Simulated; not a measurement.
# La2Mn4, r2SCAN: a self-consistent calculation at fixed positions

Program: an electronic-structure code (development build), plane waves with its own PAW datasets. The cell is a known structure type with other elements put in, then strained and with its atoms displaced. It was generated, and needn't be a real material.

## Input

Lengths are in Å, energies in eV and positions fractional. Keys for the starting density, mixing and convergence are left out.

```yaml
crystal:
  lattice:
    - [-0.070073, 3.763415, 3.877269]
    - [3.782779, -0.007762, 3.814957]
    - [3.828981, 3.747306, -0.053964]
  atoms:
    - { symbol: La, position: [0.987945, 0.999773, 0.01022] }
    - { symbol: La, position: [0.251744, 0.216463, 0.262357] }
    - { symbol: Mn, position: [0.611598, 0.614396, 0.637261] }
    - { symbol: Mn, position: [0.136247, 0.630337, 0.621401] }
    - { symbol: Mn, position: [0.620078, 0.610017, 0.139808] }
    - { symbol: Mn, position: [0.633548, 0.134251, 0.619018] }
kpoints:
  mp_grid: { grid: [4, 4, 4], shift: [0.0, 0.5, 0.5] }
magnetization:
  spin_polarized: false
scf:
  occupations: { method: cold, width: 0.0416 }
  lower_state_search: "off"
hamiltonian:
  pseudopotentials: { kind: paw }
  xc: r2scan
basis:
  ecutwfc: 500
```

## Result

- Free energy: -28139.7750 eV per cell, -4689.9625 eV per atom (its zero depends on the PAW datasets)
- Energy extrapolated to zero smearing: -28139.7748 eV per cell
- Valence electrons: 82
- k-points at the start of the run: 32
- Spin: not polarised

Electrons near each atom are the smooth valence density's integral over a sphere (radii in Å: La 1.40, Mn 1.40). The spheres may overlap, only waves up to 11 Å⁻¹ are summed, and the values aren't ionic charges.

| Atom | Electrons |
|---|---|
| La 1 | 8.39 |
| La 2 | 8.41 |
| Mn 3 | 14.47 |
| Mn 4 | 14.46 |
| Mn 5 | 14.46 |
| Mn 6 | 14.48 |

Long-wave Fourier components of the smooth valence density, as its integral over the cell times exp(-iG·r), in electrons:

| h k l | d, Å | Re | Im |
|---|---|---|---|
| 1 0 0 | 4.471 | -12.3 | 10.4 |
| 0 0 1 | 4.446 | -12.3 | 9.98 |
| 0 1 0 | 4.377 | -11.3 | 9.54 |
| 1 1 1 | 4.365 | -13.6 | -9.26 |
| 1 1 0 | 3.872 | 5.98 | -0.62 |
| 0 1 1 | 3.840 | 0.00 | -1.13 |
| 1 0 1 | 3.759 | 1.21 | 0.53 |
| 1 0 -1 | 2.768 | 6.72 | 1.09 |
| 2 1 1 | 2.700 | 6.57 | -0.04 |
| 1 -1 0 | 2.695 | 6.34 | -0.59 |
| 0 1 -1 | 2.694 | 6.39 | 1.09 |
| 1 2 1 | 2.686 | 6.26 | 1.11 |
| 1 1 2 | 2.678 | 6.34 | -0.33 |
| 2 1 0 | 2.349 | 11.6 | 17.0 |

This state isn't known to be the ground state.
